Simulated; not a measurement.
# CB2TbNi2, PBE +U: a self-consistent calculation at fixed positions

Program: an electronic-structure code (development build), plane waves with its own PAW datasets. The cell is a slab in vacuum. It was generated, and needn't be a real material.

## Input

Lengths are in Å, energies in eV and positions fractional. Keys for the starting density, mixing and convergence are left out.

```yaml
crystal:
  lattice:
    - [3.60019, 0.0, 0.0]
    - [0.008466, -3.58629, 0.0]
    - [0.0, 0.0, 13.556002]
  atoms:
    - { symbol: C, position: [0.071198, 0.016792, 0.054094] }
    - { symbol: B, position: [0.566333, 0.543106, 0.335514] }
    - { symbol: B, position: [0.048863, 0.027845, 0.17516] }
    - { symbol: Tb, position: [0.573813, 0.538567, 0.047403] }
    - { symbol: Ni, position: [0.540758, 0.015847, 0.245153] }
    - { symbol: Ni, position: [0.047712, 0.522287, 0.260952] }
kpoints:
  mp_grid: { grid: [5, 5, 1], shift: [0.5, 0.0, 0.0] }
magnetization:
  spin_polarized: true
scf:
  occupations: { method: gaussian, width: 0.0215 }
hamiltonian:
  pseudopotentials: { kind: paw }
  xc: pbe
  hubbard:
    projectors: all-electron-ortho-atomic
    sites:
      - { species: Ni, l: d, u_eff: 1.2 }
      - { species: Tb, l: f, u_eff: 2.95 }
basis:
  ecutwfc: 420
```

## Result

- Free energy: -22183.0804 eV per cell, -3697.1801 eV per atom (its zero depends on the PAW datasets)
- Energy extrapolated to zero smearing: -22183.0799 eV per cell
- Valence electrons: 65
- k-points at the start of the run: 13
- Spin: collinear
- Total spin moment of the cell: about 5.8 μB

Electrons near each atom are the smooth valence density's integral over a sphere (radii in Å: C 1.06, B 1.15, Tb 1.40, Ni 1.38). The spheres may overlap, only waves up to 11 Å⁻¹ are summed, and the values aren't ionic charges. The spin moments are the program's own, from other spheres that don't overlap.

| Atom | Electrons | Spin moment, μB |
|---|---|---|
| C 1 | 3.73 | -0.04 |
| B 2 | 2.48 | -0.02 |
| B 3 | 3.08 | -0.01 |
| Tb 4 | 16.72 | 5.90 |
| Ni 5 | 18.03 | -0.03 |
| Ni 6 | 17.99 | -0.02 |

Long-wave Fourier components of the smooth valence density, as its integral over the cell times exp(-iG·r), in electrons:

| h k l | d, Å | Re | Im |
|---|---|---|---|
| 0 0 1 | 13.556 | 20.4 | -47.2 |
| 0 0 2 | 6.778 | -19.6 | -10.4 |
| 0 0 3 | 4.519 | 12.7 | 16.9 |
| 1 0 0 | 3.600 | -8.89 | 4.03 |
| 0 1 0 | 3.586 | -9.37 | 3.53 |
| 1 0 1 | 3.480 | -7.57 | 6.69 |
| 1 0 -1 | 3.480 | -9.17 | 1.55 |
| 0 1 1 | 3.467 | -4.66 | 4.59 |
| 0 1 -1 | 3.467 | -7.66 | -0.37 |
| 0 0 4 | 3.389 | 32.1 | -16.4 |
| 1 0 2 | 3.179 | -4.59 | 9.16 |
| 1 0 -2 | 3.179 | -9.19 | -1.06 |
| 0 1 2 | 3.170 | -7.31 | 1.55 |
| 0 1 -2 | 3.170 | -8.51 | 1.59 |

This state isn't known to be the ground state. An open f shell has many self-consistent states, and a run often ends in a higher one.
